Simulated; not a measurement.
# NaBr6YCs2, PBE: a self-consistent calculation at fixed positions

Program: an electronic-structure code (development build), plane waves with its own PAW datasets. The cell is strained, with displaced atoms. It was generated, and needn't be a real material.

## Input

Lengths are in Å, energies in eV and positions fractional. Keys for the starting density, mixing and convergence are left out.

```yaml
crystal:
  lattice:
    - [0.0197, 5.599378, 5.625648]
    - [5.632779, -0.02512, 5.670468]
    - [5.567498, 5.578917, 0.040161]
  atoms:
    - { symbol: Na, position: [0.500922, 0.507007, 0.492227] }
    - { symbol: Br, position: [0.761656, 0.239313, 0.24758] }
    - { symbol: Br, position: [0.236826, 0.756827, 0.242635] }
    - { symbol: Br, position: [0.248806, 0.754885, 0.750388] }
    - { symbol: Br, position: [0.757866, 0.246251, 0.742627] }
    - { symbol: Br, position: [0.243517, 0.251112, 0.750819] }
    - { symbol: Br, position: [0.756161, 0.752105, 0.24339] }
    - { symbol: "Y", position: [0.002071, 0.998188, 0.997709] }
    - { symbol: Cs, position: [0.25381, 0.24918, 0.250173] }
    - { symbol: Cs, position: [0.743332, 0.750678, 0.757328] }
kpoints:
  mp_grid: { grid: [3, 3, 3], shift: [0.0, 0.0, 0.0] }
magnetization:
  spin_polarized: false
scf:
  occupations: { method: fermi_dirac }
  lower_state_search: "off"
hamiltonian:
  pseudopotentials: { kind: paw }
  xc: pbe
basis:
  ecutwfc: 420
```

## Result

- Free energy: -33394.1732 eV per cell, -3339.4173 eV per atom (its zero depends on the PAW datasets)
- Energy extrapolated to zero smearing: -33394.1732 eV per cell
- Valence electrons: 80
- k-points at the start of the run: 14
- Spin: not polarised

Electrons near each atom are the smooth valence density's integral over a sphere (radii in Å: Na 1.40, Br 1.40, Y 1.40, Cs 1.40). The spheres may overlap, only waves up to 11 Å⁻¹ are summed, and the values aren't ionic charges.

| Atom | Electrons |
|---|---|
| Na 1 | 8.30 |
| Br 2 | 6.13 |
| Br 3 | 6.15 |
| Br 4 | 6.14 |
| Br 5 | 6.12 |
| Br 6 | 6.12 |
| Br 7 | 6.13 |
| Y 8 | 8.85 |
| Cs 9 | 6.67 |
| Cs 10 | 6.67 |

Long-wave Fourier components of the smooth valence density, as its integral over the cell times exp(-iG·r), in electrons:

| h k l | d, Å | Re | Im |
|---|---|---|---|
| 0 1 0 | 6.526 | 1.84 | 0.44 |
| 1 1 1 | 6.487 | 1.65 | 0.15 |
| 1 0 0 | 6.457 | 2.02 | -0.06 |
| 0 0 1 | 6.425 | 1.42 | -0.25 |
| 1 1 0 | 5.628 | 14.8 | -0.51 |
| 1 0 1 | 5.602 | 14.8 | -0.25 |
| 0 1 1 | 5.590 | 14.8 | 0.77 |
| 1 2 1 | 3.996 | 14.7 | 0.00 |
| 1 -1 0 | 3.973 | 14.7 | 0.49 |
| 0 1 -1 | 3.971 | 14.6 | 0.36 |
| 2 1 1 | 3.969 | 14.7 | -1.15 |
| 1 1 2 | 3.941 | 14.6 | -0.43 |
| 1 0 -1 | 3.936 | 14.5 | -0.05 |
| 1 2 0 | 3.407 | -0.74 | 0.73 |

This state isn't known to be the ground state.
